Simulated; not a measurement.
# Bi4O6, PBEsol: a self-consistent calculation at fixed positions

Program: an electronic-structure code (development build), plane waves with its own PAW datasets. The cell is strained, with displaced atoms. It was generated, and needn't be a real material.

## Input

Lengths are in Å, energies in eV and positions fractional. Keys for the starting density, mixing and convergence are left out.

```yaml
crystal:
  lattice:
    - [5.476543, 0.032108, 0.053121]
    - [0.032108, 5.56247, 0.003098]
    - [0.053121, 0.003098, 5.548571]
  atoms:
    - { symbol: Bi, position: [0.741019, 0.772191, 0.722388] }
    - { symbol: Bi, position: [0.819666, 0.305749, 0.234948] }
    - { symbol: Bi, position: [0.27974, 0.247272, 0.716071] }
    - { symbol: Bi, position: [0.192694, 0.749237, 0.283885] }
    - { symbol: O, position: [0.998932, 0.488912, 0.458852] }
    - { symbol: O, position: [0.990239, 0.439345, 0.009014] }
    - { symbol: O, position: [0.412428, 0.98038, 0.478169] }
    - { symbol: O, position: [0.951086, 0.94168, 0.526521] }
    - { symbol: O, position: [0.546169, 0.015764, 0.983502] }
    - { symbol: O, position: [0.538954, 0.507492, 0.973201] }
kpoints:
  mp_grid: { grid: [4, 3, 3], shift: [0.0, 0.0, 0.0] }
magnetization:
  spin_polarized: false
scf:
  occupations: { method: fermi_dirac }
  lower_state_search: "off"
hamiltonian:
  pseudopotentials: { kind: paw }
  xc: pbesol
basis:
  ecutwfc: 420
```

## Result

- Free energy: -52321.1792 eV per cell, -5232.1179 eV per atom (its zero depends on the PAW datasets)
- Energy extrapolated to zero smearing: -52321.1208 eV per cell
- Valence electrons: 96
- k-points at the start of the run: 19
- Spin: not polarised

Electrons near each atom are the smooth valence density's integral over a sphere (radii in Å: Bi 1.40, O 0.95). The spheres may overlap, only waves up to 11 Å⁻¹ are summed, and the values aren't ionic charges.

| Atom | Electrons |
|---|---|
| Bi 1 | 13.11 |
| Bi 2 | 13.76 |
| Bi 3 | 12.67 |
| Bi 4 | 12.97 |
| O 5 | 5.86 |
| O 6 | 5.91 |
| O 7 | 5.68 |
| O 8 | 5.83 |
| O 9 | 5.50 |
| O 10 | 5.51 |

Long-wave Fourier components of the smooth valence density, as its integral over the cell times exp(-iG·r), in electrons:

| h k l | d, Å | Re | Im |
|---|---|---|---|
| 0 1 0 | 5.562 | -2.29 | 0.48 |
| 0 0 1 | 5.548 | -5.58 | -0.24 |
| 1 0 0 | 5.476 | 7.04 | 2.00 |
| 1 0 1 | 3.935 | -11.4 | -4.25 |
| 0 1 1 | 3.930 | -10.3 | -0.61 |
| 0 1 -1 | 3.926 | -10.2 | -12.8 |
| 1 1 0 | 3.925 | -12.9 | -3.09 |
| 1 -1 0 | 3.880 | -9.51 | -3.09 |
| 1 0 -1 | 3.860 | -8.75 | 18.3 |
| 1 1 1 | 3.226 | -3.38 | -30.1 |
| 1 -1 1 | 3.199 | -4.76 | 39.4 |
| 1 1 -1 | 3.183 | 8.31 | 24.1 |
| 1 -1 -1 | 3.160 | -0.65 | -30.7 |
| 0 2 0 | 2.781 | -3.90 | 12.6 |

This state isn't known to be the ground state.
